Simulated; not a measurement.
# RuMo2B2, PBE0: a self-consistent calculation at fixed positions

Program: an electronic-structure code (development build), plane waves with its own PAW datasets. The cell is a known structure type with other elements put in, at an estimated volume. It was generated, and needn't be a real material.

## Input

Lengths are in Å, energies in eV and positions fractional. Keys for the starting density, mixing and convergence are left out.

```yaml
crystal:
  lattice:
    - [0.0, 0.0, 3.279347]
    - [3.645438, -2.346074, 1.639674]
    - [3.645438, 2.346074, -1.639674]
  atoms:
    - { symbol: Ru, position: [0.0, 0.0, 0.0] }
    - { symbol: Mo, position: [0.5, 0.7, 0.7] }
    - { symbol: Mo, position: [0.5, 0.3, 0.3] }
    - { symbol: B, position: [0.8, 0.7, 0.3] }
    - { symbol: B, position: [0.2, 0.3, 0.7] }
kpoints:
  mp_grid: { grid: [4, 3, 3], shift: [0, 0, 0] }
magnetization:
  spin_polarized: false
scf:
  occupations: { method: fermi_dirac }
hamiltonian:
  pseudopotentials: { kind: paw }
  xc: pbe0
basis:
  ecutwfc: 420
```

## Result

The hybrid ran on the mesh above. Its free energy and density were then corrected to a 7×5×5 mesh, by adding the change that a PBE run showed between the two meshes.

- Free energy: -16108.9091 eV per cell, -3221.7818 eV per atom (its zero depends on the PAW datasets)
- Valence electrons: 50
- k-points at the start of the run: 14
- Spin: not polarised

Electrons near each atom are the smooth valence density's integral over a sphere (radii in Å: Ru 1.40, Mo 1.40, B 1.15). The spheres may overlap, only waves up to 11 Å⁻¹ are summed, and the values aren't ionic charges.

| Atom | Electrons |
|---|---|
| Ru 1 | 15.86 |
| Mo 2 | 12.80 |
| Mo 3 | 12.80 |
| B 4 | 3.18 |
| B 5 | 3.18 |

Long-wave Fourier components of the smooth valence density, as its integral over the cell times exp(-iG·r), in electrons:

| h k l | d, Å | Re | Im |
|---|---|---|---|
| 0 1 0 | 3.946 | 4.65 | 0.00 |
| 0 0 1 | 3.946 | 4.65 | 0.00 |
| 0 1 1 | 3.645 | -0.03 | 0.00 |
| 1 0 -1 | 2.991 | 11.6 | 0.00 |
| 1 1 0 | 2.991 | 11.6 | 0.00 |
| 1 0 0 | 2.688 | -4.10 | 0.00 |
| 1 1 -1 | 2.688 | -4.09 | 0.00 |
| 0 1 -1 | 2.346 | 17.1 | 0.00 |
| 1 2 0 | 2.163 | 14.8 | 0.00 |
| 1 0 -2 | 2.163 | 14.8 | 0.00 |
| 1 1 1 | 2.163 | 14.8 | 0.00 |
| 1 -1 -1 | 2.163 | 14.8 | 0.00 |
| 0 2 1 | 2.158 | 14.0 | 0.00 |
| 0 1 2 | 2.158 | 14.0 | 0.00 |

This state isn't known to be the ground state.
